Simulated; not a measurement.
# BO2, r2SCAN: a self-consistent calculation at fixed positions

Program: an electronic-structure code (development build), plane waves with its own PAW datasets. The system is an isolated atom, molecule or cluster in a periodic box.

## Input

Lengths are in Å, energies in eV and positions fractional. Keys for the starting density, mixing and convergence are left out.

```yaml
crystal:
  lattice:
    - [13.851562, 0.0, 0.0]
    - [0.0, 13.851562, 0.0]
    - [0.0, 0.0, 13.851562]
  atoms:
    - { symbol: B, position: [0.5, 0.5, 0.5] }
    - { symbol: O, position: [0.580624938, 0.5, 0.55593198] }
    - { symbol: O, position: [0.419375062, 0.5, 0.55593198] }
kpoints:
  mp_grid: { grid: [1, 1, 1], shift: [0.0, 0.0, 0.0] }
magnetization:
  spin_polarized: false
scf:
  occupations: { method: fermi_dirac }
  lower_state_search: "off"
hamiltonian:
  pseudopotentials: { kind: paw }
  xc: r2scan
basis:
  ecutwfc: 500
```

## Result

- Free energy: -1288.6036 eV per cell, -429.5345 eV per atom (its zero depends on the PAW datasets)
- Energy extrapolated to zero smearing: -1288.5311 eV per cell
- Valence electrons: 15
- k-points at the start of the run: 1
- Spin: not polarised

Electrons near each atom are the smooth valence density's integral over a sphere (radii in Å: B 1.15, O 0.95). The spheres may overlap, only waves up to 11 Å⁻¹ are summed, and the values aren't ionic charges.

| Atom | Electrons |
|---|---|
| B 1 | 4.20 |
| O 2 | 5.59 |
| O 3 | 5.59 |

Long-wave Fourier components of the smooth valence density, as its integral over the cell times exp(-iG·r), in electrons:

| h k l | d, Å | Re | Im |
|---|---|---|---|
| 0 0 1 | 13.852 | -14.0 | 4.30 |
| 0 1 0 | 13.852 | -14.7 | 0.00 |
| 1 0 0 | 13.852 | -13.1 | 0.00 |
| 0 1 1 | 9.794 | 13.6 | -4.22 |
| 0 1 -1 | 9.794 | 13.6 | 4.22 |
| 1 0 1 | 9.794 | 12.2 | -3.70 |
| 1 0 -1 | 9.794 | 12.2 | 3.70 |
| 1 1 0 | 9.794 | 12.8 | 0.00 |
| 1 -1 0 | 9.794 | 12.8 | 0.00 |
| 1 1 1 | 7.997 | -11.9 | 3.63 |
| 1 1 -1 | 7.997 | -11.9 | -3.63 |
| 1 -1 1 | 7.997 | -11.9 | 3.63 |
| 1 -1 -1 | 7.997 | -11.9 | -3.63 |
| 0 0 2 | 6.926 | 11.1 | -7.67 |

This state isn't known to be the ground state.
